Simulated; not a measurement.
# CsHgF3, PBE: a self-consistent calculation at fixed positions

Program: an electronic-structure code (development build), plane waves with its own PAW datasets. The cell is strained, with displaced atoms. It was generated, and needn't be a real material.

## Input

Lengths are in Å, energies in eV and positions fractional. Keys for the starting density, mixing and convergence are left out.

```yaml
crystal:
  lattice:
    - [4.630254, 0.009321, -0.011526]
    - [0.009321, 4.624962, 0.004656]
    - [-0.011526, 0.004656, 4.631323]
  atoms:
    - { symbol: Cs, position: [0.993588, 0.012979, 0.996806] }
    - { symbol: Hg, position: [0.497829, 0.503779, 0.463288] }
    - { symbol: F, position: [0.023349, 0.479986, 0.482862] }
    - { symbol: F, position: [0.491232, 0.996134, 0.502451] }
    - { symbol: F, position: [0.50447, 0.496747, 0.02927] }
kpoints:
  mp_grid: { grid: [4, 4, 4], shift: [0.0, 0.0, 0.5] }
magnetization:
  spin_polarized: false
scf:
  occupations: { method: fermi_dirac }
  lower_state_search: "off"
hamiltonian:
  pseudopotentials: { kind: paw }
  xc: pbe
basis:
  ecutwfc: 420
```

## Result

- Free energy: -21910.4725 eV per cell, -4382.0945 eV per atom (its zero depends on the PAW datasets)
- Energy extrapolated to zero smearing: -21910.4722 eV per cell
- Valence electrons: 50
- k-points at the start of the run: 32
- Spin: not polarised

Electrons near each atom are the smooth valence density's integral over a sphere (radii in Å: Cs 1.40, Hg 1.40, F 0.96). The spheres may overlap, only waves up to 11 Å⁻¹ are summed, and the values aren't ionic charges.

| Atom | Electrons |
|---|---|
| Cs 1 | 6.69 |
| Hg 2 | 18.51 |
| F 3 | 6.66 |
| F 4 | 6.65 |
| F 5 | 6.70 |

Long-wave Fourier components of the smooth valence density, as the integral over the cell of the density times exp(-iG·r), in electrons:

| h k l | d, Å | Re | Im |
|---|---|---|---|
| 0 0 1 | 4.631 | -16.6 | -5.30 |
| 1 0 0 | 4.630 | -17.0 | -1.11 |
| 0 1 0 | 4.625 | -16.9 | -0.85 |
| 1 0 -1 | 3.283 | 11.0 | -1.83 |
| 1 1 0 | 3.279 | 11.1 | -0.67 |
| 0 1 1 | 3.276 | 10.7 | 4.73 |
| 0 1 -1 | 3.269 | 10.7 | -4.98 |
| 1 0 1 | 3.266 | 10.8 | 5.06 |
| 1 -1 0 | 3.266 | 11.2 | 2.00 |
| 1 1 -1 | 2.679 | 6.59 | 3.29 |
| 1 -1 -1 | 2.675 | 6.18 | 1.42 |
| 1 1 1 | 2.673 | 6.55 | -2.70 |
| 1 -1 1 | 2.663 | 6.54 | -4.58 |
| 0 0 2 | 2.316 | 23.5 | 3.56 |

This state isn't known to be the ground state.
